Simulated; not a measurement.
# F6Rb2KCr, PBE +U: a self-consistent calculation at fixed positions

Program: an electronic-structure code (development build), plane waves with its own PAW datasets. The cell is strained, with displaced atoms. It was generated, and needn't be a real material.

## Input

Lengths are in Å, energies in eV and positions fractional. Keys for the starting density, mixing and convergence are left out.

```yaml
crystal:
  lattice:
    - [-0.016341, 4.468145, 4.527104]
    - [4.488033, 0.009988, 4.500776]
    - [4.502627, 4.45641, -0.004606]
  atoms:
    - { symbol: F, position: [0.770336, 0.240539, 0.187788] }
    - { symbol: F, position: [0.249131, 0.750877, 0.218275] }
    - { symbol: F, position: [0.23002, 0.783396, 0.825569] }
    - { symbol: F, position: [0.825167, 0.219325, 0.737463] }
    - { symbol: F, position: [0.221104, 0.18781, 0.763101] }
    - { symbol: F, position: [0.780535, 0.789424, 0.204504] }
    - { symbol: Rb, position: [0.251122, 0.234427, 0.274312] }
    - { symbol: Rb, position: [0.793154, 0.758323, 0.708953] }
    - { symbol: K, position: [0.521685, 0.526029, 0.448603] }
    - { symbol: Cr, position: [0.007602, 0.947016, 0.015798], spin: 3.0 }
kpoints:
  mp_grid: { grid: [4, 4, 4], shift: [0.5, 0.0, 0.0] }
magnetization:
  spin_polarized: true
scf:
  occupations: { method: gaussian, width: 0.1098 }
hamiltonian:
  pseudopotentials: { kind: paw }
  xc: pbe
  hubbard:
    sites: [{ species: Cr, l: d, u_eff: 6.88 }]
    projectors: all-electron-ortho-atomic
total_charge: 2
basis:
  ecutwfc: 420
```

## Result

- Free energy: -16310.3458 eV per cell, -1631.0346 eV per atom (its zero depends on the PAW datasets)
- Energy extrapolated to zero smearing: -16310.3194 eV per cell
- Valence electrons: 81
- k-points at the start of the run: 32
- Spin: collinear
- Total spin moment of the cell: about 1.0 μB

Electrons near each atom are the smooth valence density's integral over a sphere (radii in Å: F 0.96, Rb 1.40, K 1.40, Cr 1.40). The spheres may overlap, only waves up to 11 Å⁻¹ are summed, and the values aren't ionic charges. The spin moments are the program's own, from other spheres that don't overlap.

| Atom | Electrons | Spin moment, μB |
|---|---|---|
| F 1 | 6.55 | -0.27 |
| F 2 | 6.63 | -0.12 |
| F 3 | 6.77 | -0.05 |
| F 4 | 6.53 | -0.33 |
| F 5 | 6.52 | -0.36 |
| F 6 | 6.71 | -0.05 |
| Rb 7 | 7.41 | 0.00 |
| Rb 8 | 7.40 | 0.00 |
| K 9 | 7.90 | -0.01 |
| Cr 10 | 14.60 | 1.62 |

Eigenvalues of the Hubbard occupation matrices (spin up; spin down):

- Cr 10 3d: 0.29 0.34 0.39 0.97 0.97; 0.08 0.10 0.15 0.22 0.27

Long-wave Fourier components of the smooth valence density, as its integral over the cell times exp(-iG·r), in electrons:

| h k l | d, Å | Re | Im |
|---|---|---|---|
| 1 0 0 | 5.208 | 13.2 | -0.55 |
| 0 0 1 | 5.190 | 10.6 | -3.53 |
| 1 1 1 | 5.183 | 16.3 | 1.88 |
| 0 1 0 | 5.168 | 11.9 | 5.16 |
| 1 1 0 | 4.516 | 19.0 | -0.94 |
| 0 1 1 | 4.503 | 19.2 | 8.98 |
| 1 0 1 | 4.457 | 17.7 | 2.52 |
| 1 0 -1 | 3.200 | 12.9 | -6.83 |
| 2 1 1 | 3.180 | 14.2 | -1.60 |
| 1 2 1 | 3.178 | 15.5 | 4.30 |
| 1 -1 0 | 3.168 | 13.0 | -3.06 |
| 1 1 2 | 3.167 | 15.9 | 5.08 |
| 0 1 -1 | 3.165 | 11.5 | 1.63 |
| 2 1 0 | 2.728 | -0.12 | 2.58 |

This state isn't known to be the ground state.
